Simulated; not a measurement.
# NaPb3, r2SCAN with spin-orbit coupling: a self-consistent calculation at fixed positions

Program: an electronic-structure code (development build), plane waves with its own PAW datasets. The cell matches entry 1539524 of the Crystallography Open Database, at 1.023 times its volume per atom.

## Input

Lengths are in Å, energies in eV and positions fractional. Keys for the starting density, mixing and convergence are left out.

```yaml
crystal:
  lattice:
    - [4.92099, 0.0, 0.0]
    - [0.0, 4.92099, 0.0]
    - [0.0, 0.0, 4.92099]
  atoms:
    - { symbol: Na, position: [0.0, 0.0, 0.0] }
    - { symbol: Pb, position: [0.0, 0.5, 0.5] }
    - { symbol: Pb, position: [0.5, 0.0, 0.5] }
    - { symbol: Pb, position: [0.5, 0.5, 0.0] }
kpoints:
  mp_grid: { grid: [4, 4, 4], shift: [0.0, 0.0, 0.0] }
magnetization:
  noncollinear: true
  spin_orbit: true
scf:
  occupations: { method: gaussian, width: 0.0845 }
hamiltonian:
  pseudopotentials: { kind: paw_fr }
  xc: r2scan
basis:
  ecutwfc: 500
```

## Result

- Free energy: -37151.7472 eV per cell, -9287.9368 eV per atom (its zero depends on the PAW datasets)
- Energy extrapolated to zero smearing: -37151.7400 eV per cell
- Valence electrons: 51
- k-points at the start of the run: 10
- Spin: spinor wavefunctions, with every site's spin moment under 0.01 μB

Electrons near each atom are the smooth valence density's integral over a sphere (radii in Å: Na 1.40, Pb 1.40). The spheres may overlap, only waves up to 11 Å⁻¹ are summed, and the values aren't ionic charges.

| Atom | Electrons |
|---|---|
| Na 1 | 8.23 |
| Pb 2 | 12.02 |
| Pb 3 | 12.02 |
| Pb 4 | 12.02 |

Long-wave Fourier components of the smooth valence density, as its integral over the cell times exp(-iG·r), in electrons:

| h k l | d, Å | Re | Im |
|---|---|---|---|
| 0 0 1 | 4.921 | -3.09 | 0.00 |
| 0 1 0 | 4.921 | -3.09 | 0.00 |
| 1 0 0 | 4.921 | -3.09 | 0.00 |
| 0 1 1 | 3.480 | -1.63 | 0.00 |
| 0 1 -1 | 3.480 | -1.63 | 0.00 |
| 1 0 1 | 3.480 | -1.63 | 0.00 |
| 1 0 -1 | 3.480 | -1.63 | 0.00 |
| 1 1 0 | 3.480 | -1.63 | 0.00 |
| 1 -1 0 | 3.480 | -1.63 | 0.00 |
| 1 1 1 | 2.841 | 27.6 | 0.00 |
| 1 1 -1 | 2.841 | 27.6 | 0.00 |
| 1 -1 1 | 2.841 | 27.6 | 0.00 |
| 1 -1 -1 | 2.841 | 27.6 | 0.00 |
| 0 0 2 | 2.461 | 23.7 | 0.00 |

This state isn't known to be the ground state.
